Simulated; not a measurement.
# BaTa2Si2, r2SCAN: a self-consistent calculation at fixed positions

Program: an electronic-structure code (development build), plane waves with its own PAW datasets. The cell is a known structure type with other elements put in, then strained and with its atoms displaced. It was generated, and needn't be a real material.

## Input

Lengths are in Å, energies in eV and positions fractional. Keys for the starting density, mixing and convergence are left out.

```yaml
crystal:
  lattice:
    - [-0.02083, 4.747553, 0.032586]
    - [4.792507, -0.02083, 0.031823]
    - [2.347891, 2.324504, -5.62223]
  atoms:
    - { symbol: Ba, position: [0.992375, 0.995131, 0.975484] }
    - { symbol: Ta, position: [0.790276, 0.239296, 0.532657] }
    - { symbol: Ta, position: [0.255063, 0.754462, 0.502957] }
    - { symbol: Si, position: [0.38121, 0.419863, 0.218067] }
    - { symbol: Si, position: [0.610146, 0.616731, 0.746293] }
kpoints:
  mp_grid: { grid: [4, 4, 3], shift: [0.5, 0.0, 0.5] }
magnetization:
  spin_polarized: false
scf:
  occupations: { method: fermi_dirac }
  lower_state_search: "off"
hamiltonian:
  pseudopotentials: { kind: paw }
  xc: r2scan
basis:
  ecutwfc: 500
```

## Result

- Free energy: -27129.9540 eV per cell, -5425.9908 eV per atom (its zero depends on the PAW datasets)
- Energy extrapolated to zero smearing: -27129.8630 eV per cell
- Valence electrons: 44
- k-points at the start of the run: 24
- Spin: not polarised

Electrons near each atom are the smooth valence density's integral over a sphere (radii in Å: Ba 1.40, Ta 1.40, Si 1.40). The spheres may overlap, only waves up to 11 Å⁻¹ are summed, and the values aren't ionic charges.

| Atom | Electrons |
|---|---|
| Ba 1 | 7.40 |
| Ta 2 | 10.92 |
| Ta 3 | 10.89 |
| Si 4 | 3.16 |
| Si 5 | 3.40 |

Long-wave Fourier components of the smooth valence density, as its integral over the cell times exp(-iG·r), in electrons:

| h k l | d, Å | Re | Im |
|---|---|---|---|
| 0 0 1 | 5.654 | -13.3 | 3.48 |
| 0 1 0 | 4.434 | 2.97 | 0.62 |
| 1 0 0 | 4.399 | 4.42 | -0.10 |
| 0 1 1 | 4.391 | 3.58 | 0.99 |
| 1 0 1 | 4.356 | -1.24 | 1.64 |
| 1 -1 0 | 3.388 | -7.33 | 2.88 |
| 1 1 1 | 3.358 | -7.22 | 4.42 |
| 0 1 -1 | 2.982 | 2.70 | -0.88 |
| 1 0 -1 | 2.972 | 4.29 | -0.38 |
| 0 1 2 | 2.943 | 2.89 | 1.54 |
| 1 0 2 | 2.932 | 7.85 | 0.10 |
| 1 1 0 | 2.912 | 16.0 | -1.37 |
| 1 -1 -1 | 2.906 | 15.5 | -1.11 |
| 1 -1 1 | 2.905 | 15.0 | -2.66 |

This state isn't known to be the ground state.
